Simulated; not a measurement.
# Ti4Fe8, r2SCAN: a self-consistent calculation at fixed positions

Program: an electronic-structure code (development build), plane waves with its own PAW datasets. The cell matches entry 1523306 of the Crystallography Open Database, at 0.982 times its volume per atom.

## Input

Lengths are in Å, energies in eV and positions fractional. Keys for the starting density, mixing and convergence are left out.

```yaml
crystal:
  lattice:
    - [2.377968, 4.118761, 0.0]
    - [-2.377968, 4.118761, 0.0]
    - [0.0, 0.0, 7.75163]
  atoms:
    - { symbol: Ti, position: [0.3333, 0.3334, 0.067] }
    - { symbol: Ti, position: [0.6666, 0.6667, 0.567] }
    - { symbol: Ti, position: [0.3333, 0.3334, 0.433] }
    - { symbol: Ti, position: [0.6667, 0.6667, 0.933] }
    - { symbol: Fe, position: [0.8293, 0.8293, 0.25] }
    - { symbol: Fe, position: [0.1707, 0.6586, 0.75] }
    - { symbol: Fe, position: [0.3414, 0.8293, 0.25] }
    - { symbol: Fe, position: [0.1707, 0.1707, 0.75] }
    - { symbol: Fe, position: [0.8293, 0.3414, 0.25] }
    - { symbol: Fe, position: [0.6586, 0.1707, 0.75] }
    - { symbol: Fe, position: [0.0, 0.0, 0.0] }
    - { symbol: Fe, position: [0.0, 0.0, 0.5] }
kpoints:
  mp_grid: { grid: [5, 5, 3], shift: [0.0, 0.0, 0.0] }
magnetization:
  spin_polarized: false
scf:
  occupations: { method: fermi_dirac }
  lower_state_search: "off"
hamiltonian:
  pseudopotentials: { kind: paw }
  xc: r2scan
basis:
  ecutwfc: 500
```

## Result

- Free energy: -45903.1818 eV per cell, -3825.2651 eV per atom (its zero depends on the PAW datasets)
- Energy extrapolated to zero smearing: -45902.8751 eV per cell
- Valence electrons: 176
- k-points at the start of the run: 24
- Spin: not polarised

Electrons near each atom are the smooth valence density's integral over a sphere (radii in Å: Ti 1.40, Fe 1.40). The spheres may overlap, only waves up to 11 Å⁻¹ are summed, and the values aren't ionic charges.

| Atom | Electrons |
|---|---|
| Ti 1 | 10.93 |
| Ti 2 | 10.93 |
| Ti 3 | 10.93 |
| Ti 4 | 10.93 |
| Fe 5 | 16.25 |
| Fe 6 | 16.25 |
| Fe 7 | 16.25 |
| Fe 8 | 16.25 |
| Fe 9 | 16.25 |
| Fe 10 | 16.25 |
| Fe 11 | 16.19 |
| Fe 12 | 16.19 |

Long-wave Fourier components of the smooth valence density, as its integral over the cell times exp(-iG·r), in electrons:

| h k l | d, Å | Re | Im |
|---|---|---|---|
| 0 1 0 | 4.119 | 19.5 | 0.01 |
| 1 1 0 | 4.119 | 19.5 | 0.00 |
| 1 0 0 | 4.119 | 19.5 | 0.00 |
| 0 0 2 | 3.876 | -28.8 | 0.00 |
| 0 1 1 | 3.637 | 11.4 | 0.00 |
| 0 1 -1 | 3.637 | -11.4 | 0.00 |
| 1 0 1 | 3.637 | 11.4 | 0.00 |
| 1 0 -1 | 3.637 | -11.4 | 0.00 |
| 1 1 1 | 3.637 | -11.4 | 0.00 |
| 1 1 -1 | 3.637 | 11.4 | 0.00 |
| 0 1 2 | 2.823 | 3.86 | 0.00 |
| 0 1 -2 | 2.823 | 3.86 | 0.00 |
| 1 0 2 | 2.823 | 3.86 | 0.00 |
| 1 0 -2 | 2.823 | 3.87 | 0.00 |

This state isn't known to be the ground state.
